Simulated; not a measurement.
# Pb2H7B2, r2SCAN: a self-consistent calculation at fixed positions

Program: an electronic-structure code (development build), plane waves with its own PAW datasets. The cell is a crystal's, with a point defect. It was generated, and needn't be a real material.

## Input

Lengths are in Å, energies in eV and positions fractional. Keys for the starting density, mixing and convergence are left out.

```yaml
crystal:
  lattice:
    - [4.490641, -0.005495, 0.048038]
    - [-0.005495, 4.602727, 0.044263]
    - [0.067393, 0.062098, 6.468431]
  atoms:
    - { symbol: Pb, position: [0.744998, 0.262486, 0.25989] }
    - { symbol: Pb, position: [0.255674, 0.764087, 0.75573] }
    - { symbol: H, position: [0.244561, 0.562439, 0.132334] }
    - { symbol: H, position: [0.975934, 0.249071, 0.653596] }
    - { symbol: H, position: [0.23829, 0.95572, 0.139625] }
    - { symbol: H, position: [0.531115, 0.259219, 0.659474] }
    - { symbol: H, position: [0.757253, 0.456718, 0.853271] }
    - { symbol: H, position: [0.456389, 0.761647, 0.35161] }
    - { symbol: H, position: [0.744007, 0.041208, 0.860102] }
    - { symbol: B, position: [0.752054, 0.238616, 0.741032] }
    - { symbol: B, position: [0.256748, 0.766362, 0.246979] }
kpoints:
  mp_grid: { grid: [4, 4, 3], shift: [0.5, 0.0, 0.5] }
magnetization:
  spin_polarized: false
scf:
  occupations: { method: fermi_dirac }
  lower_state_search: "off"
hamiltonian:
  pseudopotentials: { kind: paw }
  xc: r2scan
basis:
  ecutwfc: 500
```

## Result

- Free energy: -24262.8677 eV per cell, -2205.7152 eV per atom (its zero depends on the PAW datasets)
- Energy extrapolated to zero smearing: -24262.8199 eV per cell
- Valence electrons: 41
- k-points at the start of the run: 24
- Spin: not polarised

Electrons near each atom are the smooth valence density's integral over a sphere (radii in Å: Pb 1.40, H 0.66, B 1.15). The spheres may overlap, only waves up to 11 Å⁻¹ are summed, and the values aren't ionic charges.

| Atom | Electrons |
|---|---|
| Pb 1 | 11.76 |
| Pb 2 | 11.79 |
| H 3 | 0.78 |
| H 4 | 0.83 |
| H 5 | 0.86 |
| H 6 | 0.84 |
| H 7 | 0.75 |
| H 8 | 0.84 |
| H 9 | 0.80 |
| B 10 | 3.77 |
| B 11 | 3.42 |

Long-wave Fourier components of the smooth valence density, as its integral over the cell times exp(-iG·r), in electrons:

| h k l | d, Å | Re | Im |
|---|---|---|---|
| 0 0 1 | 6.466 | 0.35 | 0.78 |
| 0 1 0 | 4.602 | 0.54 | -0.64 |
| 1 0 0 | 4.490 | -1.40 | 0.10 |
| 0 1 1 | 3.784 | -11.4 | 2.79 |
| 1 0 1 | 3.725 | 11.7 | -0.50 |
| 0 1 -1 | 3.716 | 11.4 | 0.19 |
| 1 0 -1 | 3.652 | -10.8 | -1.64 |
| 0 0 2 | 3.233 | -20.4 | 0.69 |
| 1 -1 0 | 3.218 | -20.4 | -0.66 |
| 1 1 0 | 3.209 | 20.3 | -2.19 |
| 1 1 1 | 2.908 | -0.22 | 0.47 |
| 1 -1 1 | 2.883 | -0.20 | -0.43 |
| 1 -1 -1 | 2.879 | 0.07 | -0.22 |
| 1 1 -1 | 2.843 | 0.29 | 0.31 |

This state isn't known to be the ground state.
